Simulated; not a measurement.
# Rh8, HSE06: a self-consistent calculation at fixed positions

Program: an electronic-structure code (development build), plane waves with its own PAW datasets. The cell is strained, with displaced atoms. It was generated, and needn't be a real material.

## Input

Lengths are in Å, energies in eV and positions fractional. Keys for the starting density, mixing and convergence are left out.

```yaml
crystal:
  lattice:
    - [1.864863, 3.635186, 5.410037]
    - [3.610353, -0.057717, 0.078269]
    - [1.708326, 3.570039, -1.707735]
  atoms:
    - { symbol: Rh, position: [0.011392, 0.985928, 0.991813] }
    - { symbol: Rh, position: [0.495515, 0.015652, 0.477234] }
    - { symbol: Rh, position: [0.737523, 0.554085, 0.215419] }
    - { symbol: Rh, position: [0.132078, 0.229438, 0.368716] }
    - { symbol: Rh, position: [0.252875, 0.507478, 0.741399] }
    - { symbol: Rh, position: [0.387054, 0.773788, 0.128574] }
    - { symbol: Rh, position: [0.618756, 0.233021, 0.908948] }
    - { symbol: Rh, position: [0.890031, 0.748506, 0.612128] }
kpoints:
  mp_grid: { grid: [2, 3, 3], shift: [0, 0, 0] }
magnetization:
  spin_polarized: false
scf:
  occupations: { method: fermi_dirac }
hamiltonian:
  pseudopotentials: { kind: paw }
  xc: hse06
basis:
  ecutwfc: 420
```

## Result

The hybrid ran on the mesh above. Its free energy and density were then corrected to a 3×6×5 mesh, by adding the change that a PBE run showed between the two meshes.

- Free energy: -51232.7145 eV per cell, -6404.0893 eV per atom (its zero depends on the PAW datasets)
- Valence electrons: 136
- k-points at the start of the run: 10
- Spin: not polarised

Electrons near each atom are the smooth valence density's integral over a sphere (radii in Å: Rh 1.40). The spheres may overlap, only waves up to 11 Å⁻¹ are summed, and the values aren't ionic charges.

| Atom | Electrons |
|---|---|
| Rh 1 | 17.06 |
| Rh 2 | 17.26 |
| Rh 3 | 17.18 |
| Rh 4 | 17.15 |
| Rh 5 | 17.14 |
| Rh 6 | 17.37 |
| Rh 7 | 17.23 |
| Rh 8 | 16.97 |

Long-wave Fourier components of the smooth valence density, as its integral over the cell times exp(-iG·r), in electrons:

| h k l | d, Å | Re | Im |
|---|---|---|---|
| 1 0 0 | 6.430 | -2.20 | -2.68 |
| 0 0 1 | 3.954 | 3.36 | -4.33 |
| 1 0 1 | 3.613 | -0.47 | 9.41 |
| 0 1 0 | 3.270 | 4.86 | 4.28 |
| 2 0 0 | 3.215 | 3.73 | -2.59 |
| 1 1 0 | 3.209 | -3.99 | 0.86 |
| 1 1 1 | 3.186 | -3.48 | 2.44 |
| 1 0 -1 | 3.167 | -4.42 | -0.52 |
| 0 1 1 | 3.064 | 1.18 | -3.35 |
| 2 0 1 | 2.696 | -3.50 | -4.56 |
| 1 -1 0 | 2.689 | 3.03 | -3.94 |
| 2 1 1 | 2.683 | 1.74 | 0.89 |
| 2 1 0 | 2.590 | 0.53 | -1.04 |
| 1 -1 -1 | 2.478 | 0.12 | 0.91 |

This state isn't known to be the ground state.
